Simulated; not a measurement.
# S3HgAl, a composed functional: a self-consistent calculation at fixed positions

Program: an electronic-structure code (development build), plane waves with its own PAW datasets. The system is an isolated atom, molecule or cluster in a periodic box.

## Input

Lengths are in Å, energies in eV and positions fractional. Keys for the starting density, mixing and convergence are left out.

```yaml
crystal:
  lattice:
    - [17.391147, 0.0, 0.0]
    - [0.0, 13.910429, 0.0]
    - [0.0, 0.0, 15.219202]
  atoms:
    - { symbol: S, position: [0.54753209, 0.526390073, 0.617078459] }
    - { symbol: Hg, position: [0.45444393, 0.437735796, 0.530145862] }
    - { symbol: S, position: [0.335099235, 0.525137329, 0.524921458] }
    - { symbol: S, position: [0.50551108, 0.418948975, 0.382921541] }
    - { symbol: Al, position: [0.664900765, 0.581051025, 0.556044151] }
kpoints:
  mp_grid: { grid: [1, 1, 1], shift: [0.0, 0.0, 0.0] }
magnetization:
  spin_polarized: true
scf:
  occupations: { method: gaussian, width: 0.0117 }
hamiltonian:
  pseudopotentials: { kind: paw }
  xc: { exchange: r2scan, correlation: pbe }
basis:
  ecutwfc: 500
```

## Result

- Free energy: -17077.8869 eV per cell, -3415.5774 eV per atom (its zero depends on the PAW datasets)
- Energy extrapolated to zero smearing: -17077.8869 eV per cell
- Valence electrons: 41
- k-points at the start of the run: 1
- Spin: collinear
- Total spin moment of the cell: about 3.0 μB

Electrons near each atom are the smooth valence density's integral over a sphere (radii in Å: S 1.32, Hg 1.40, Al 1.40). The spheres may overlap, only waves up to 11 Å⁻¹ are summed, and the values aren't ionic charges. The spin moments are the program's own, from other spheres that don't overlap.

| Atom | Electrons | Spin moment, μB |
|---|---|---|
| S 1 | 5.27 | 0.17 |
| Hg 2 | 18.62 | 0.11 |
| S 3 | 4.97 | 0.81 |
| S 4 | 4.97 | 0.81 |
| Al 5 | 1.63 | 0.03 |

Long-wave Fourier components of the smooth valence density, as its integral over the cell times exp(-iG·r), in electrons:

| h k l | d, Å | Re | Im |
|---|---|---|---|
| 1 0 0 | 17.391 | -34.8 | -6.33 |
| 0 0 1 | 15.219 | -36.1 | 5.53 |
| 0 1 0 | 13.910 | -36.9 | -7.01 |
| 1 0 1 | 11.453 | 30.5 | 2.49 |
| 1 0 -1 | 11.453 | 30.4 | 11.0 |
| 1 1 0 | 10.863 | 28.8 | 13.8 |
| 1 -1 0 | 10.863 | 33.7 | -1.62 |
| 0 1 1 | 10.268 | 30.9 | 1.00 |
| 0 1 -1 | 10.268 | 34.2 | 11.8 |
| 1 1 1 | 8.842 | -23.8 | -10.1 |
| 1 1 -1 | 8.842 | -26.5 | -16.9 |
| 1 -1 1 | 8.842 | -31.1 | 5.67 |
| 1 -1 -1 | 8.842 | -28.2 | -4.48 |
| 2 0 0 | 8.696 | 22.1 | 9.36 |

This state isn't known to be the ground state.
